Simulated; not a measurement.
# Co4Ni4P4, a composed functional: a self-consistent calculation at fixed positions

Program: an electronic-structure code (development build), plane waves with its own PAW datasets. The cell is a known structure type with other elements put in, then strained and with its atoms displaced. It was generated, and needn't be a real material.

## Input

Lengths are in Å, energies in eV and positions fractional. Keys for the starting density, mixing and convergence are left out.

```yaml
crystal:
  lattice:
    - [5.925068, 0.019183, 0.058489]
    - [0.011303, 3.489111, 0.018491]
    - [0.066151, 0.035495, 6.668899]
  atoms:
    - { symbol: Co, position: [0.144786, 0.252665, 0.434915] }
    - { symbol: Co, position: [0.352084, 0.774619, 0.922229] }
    - { symbol: Co, position: [0.617767, 0.27539, 0.064316] }
    - { symbol: Co, position: [0.829581, 0.790558, 0.574306] }
    - { symbol: Ni, position: [0.030769, 0.221047, 0.796803] }
    - { symbol: Ni, position: [0.464708, 0.724473, 0.31538] }
    - { symbol: Ni, position: [0.534454, 0.284432, 0.659834] }
    - { symbol: Ni, position: [0.971154, 0.805143, 0.173489] }
    - { symbol: P, position: [0.774956, 0.237534, 0.377795] }
    - { symbol: P, position: [0.71555, 0.755019, 0.897258] }
    - { symbol: P, position: [0.252742, 0.252357, 0.162062] }
    - { symbol: P, position: [0.23865, 0.73392, 0.642123] }
kpoints:
  mp_grid: { grid: [3, 5, 3], shift: [0.0, 0.5, 0.0] }
magnetization:
  spin_polarized: false
scf:
  occupations: { method: fermi_dirac }
  lower_state_search: "off"
hamiltonian:
  pseudopotentials: { kind: paw }
  xc:
    exchange: { pbe: { weight: 1.0, kappa: 0.795, mu: 0.1644 } }
    correlation: lda
basis:
  ecutwfc: 420
```

## Result

- Free energy: -46972.1317 eV per cell, -3914.3443 eV per atom (its zero depends on the PAW datasets)
- Energy extrapolated to zero smearing: -46972.0388 eV per cell
- Valence electrons: 160
- k-points at the start of the run: 23
- Spin: not polarised

Electrons near each atom are the smooth valence density's integral over a sphere (radii in Å: Co 1.39, Ni 1.38, P 1.39). The spheres may overlap, only waves up to 11 Å⁻¹ are summed, and the values aren't ionic charges.

| Atom | Electrons |
|---|---|
| Co 1 | 17.65 |
| Co 2 | 17.45 |
| Co 3 | 17.51 |
| Co 4 | 17.36 |
| Ni 5 | 17.75 |
| Ni 6 | 17.83 |
| Ni 7 | 17.84 |
| Ni 8 | 17.81 |
| P 9 | 5.33 |
| P 10 | 5.41 |
| P 11 | 5.57 |
| P 12 | 5.38 |

Long-wave Fourier components of the smooth valence density, as its integral over the cell times exp(-iG·r), in electrons:

| h k l | d, Å | Re | Im |
|---|---|---|---|
| 0 0 1 | 6.668 | -3.33 | 1.34 |
| 1 0 0 | 5.924 | -3.63 | -1.02 |
| 1 0 1 | 4.473 | -9.03 | -0.29 |
| 1 0 -1 | 4.386 | -5.87 | -2.96 |
| 0 1 0 | 3.489 | 5.28 | -0.93 |
| 0 0 2 | 3.334 | -3.01 | -5.61 |
| 0 1 1 | 3.105 | 23.8 | 5.69 |
| 0 1 -1 | 3.078 | -18.7 | 3.97 |
| 1 1 0 | 3.015 | 12.4 | -0.67 |
| 1 -1 0 | 2.998 | 15.1 | 2.03 |
| 2 0 0 | 2.962 | 30.8 | -2.68 |
| 1 0 2 | 2.930 | 26.4 | 3.14 |
| 1 0 -2 | 2.881 | -38.1 | 3.41 |
| 1 1 1 | 2.767 | 28.3 | -2.35 |

This state isn't known to be the ground state.
